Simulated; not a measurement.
# I6PdRb2, a composed functional: a self-consistent calculation at fixed positions

Program: an electronic-structure code (development build), plane waves with its own PAW datasets. The cell is strained, with displaced atoms. It was generated, and needn't be a real material.

## Input

Lengths are in Å, energies in eV and positions fractional. Keys for the starting density, mixing and convergence are left out.

```yaml
crystal:
  lattice:
    - [0.024392, 5.532115, 5.456552]
    - [5.669905, -0.141479, 5.622424]
    - [5.639204, 5.667286, -0.110778]
  atoms:
    - { symbol: I, position: [0.766765, 0.232999, 0.228337] }
    - { symbol: I, position: [0.222751, 0.762404, 0.248274] }
    - { symbol: I, position: [0.244972, 0.739429, 0.764851] }
    - { symbol: I, position: [0.77387, 0.233957, 0.761356] }
    - { symbol: I, position: [0.228429, 0.247874, 0.770135] }
    - { symbol: I, position: [0.750267, 0.77919, 0.234023] }
    - { symbol: Pd, position: [0.000222, 0.991347, 0.998005] }
    - { symbol: Rb, position: [0.252008, 0.239806, 0.243891] }
    - { symbol: Rb, position: [0.751251, 0.734416, 0.766497] }
kpoints:
  mp_grid: { grid: [3, 3, 3], shift: [0.5, 0.5, 0.0] }
magnetization:
  spin_polarized: false
scf:
  occupations: { method: fermi_dirac }
  lower_state_search: "off"
hamiltonian:
  pseudopotentials: { kind: paw }
  xc:
    exchange: { pbe: { weight: 1.0, kappa: 0.774, mu: 0.2355 } }
    correlation: pbe
basis:
  ecutwfc: 420
```

## Result

- Free energy: -58702.3503 eV per cell, -6522.4834 eV per atom (its zero depends on the PAW datasets)
- Energy extrapolated to zero smearing: -58702.3161 eV per cell
- Valence electrons: 138
- k-points at the start of the run: 14
- Spin: not polarised

Electrons near each atom are the smooth valence density's integral over a sphere (radii in Å: I 1.40, Pd 1.40, Rb 1.40). The spheres may overlap, only waves up to 11 Å⁻¹ are summed, and the values aren't ionic charges.

| Atom | Electrons |
|---|---|
| I 1 | 15.07 |
| I 2 | 15.08 |
| I 3 | 15.07 |
| I 4 | 15.09 |
| I 5 | 15.08 |
| I 6 | 15.10 |
| Pd 7 | 17.35 |
| Rb 8 | 7.43 |
| Rb 9 | 7.44 |

Long-wave Fourier components of the smooth valence density, as its integral over the cell times exp(-iG·r), in electrons:

| h k l | d, Å | Re | Im |
|---|---|---|---|
| 0 1 0 | 6.637 | 22.2 | 0.70 |
| 0 0 1 | 6.589 | 25.4 | 0.17 |
| 1 1 1 | 6.418 | 22.3 | 1.08 |
| 1 0 0 | 6.381 | 24.9 | 0.07 |
| 1 0 1 | 5.665 | 31.2 | 2.43 |
| 0 1 1 | 5.642 | 30.9 | -6.06 |
| 1 1 0 | 5.590 | 30.8 | 2.43 |
| 0 1 -1 | 4.080 | 0.47 | 4.22 |
| 1 -1 0 | 3.999 | 0.57 | 5.01 |
| 1 1 2 | 3.996 | 0.50 | -1.26 |
| 1 2 1 | 3.990 | 0.52 | 2.02 |
| 1 0 -1 | 3.952 | 0.57 | 0.51 |
| 2 1 1 | 3.885 | 0.86 | 1.08 |
| 1 -1 1 | 3.462 | 9.74 | 0.04 |

This state isn't known to be the ground state.
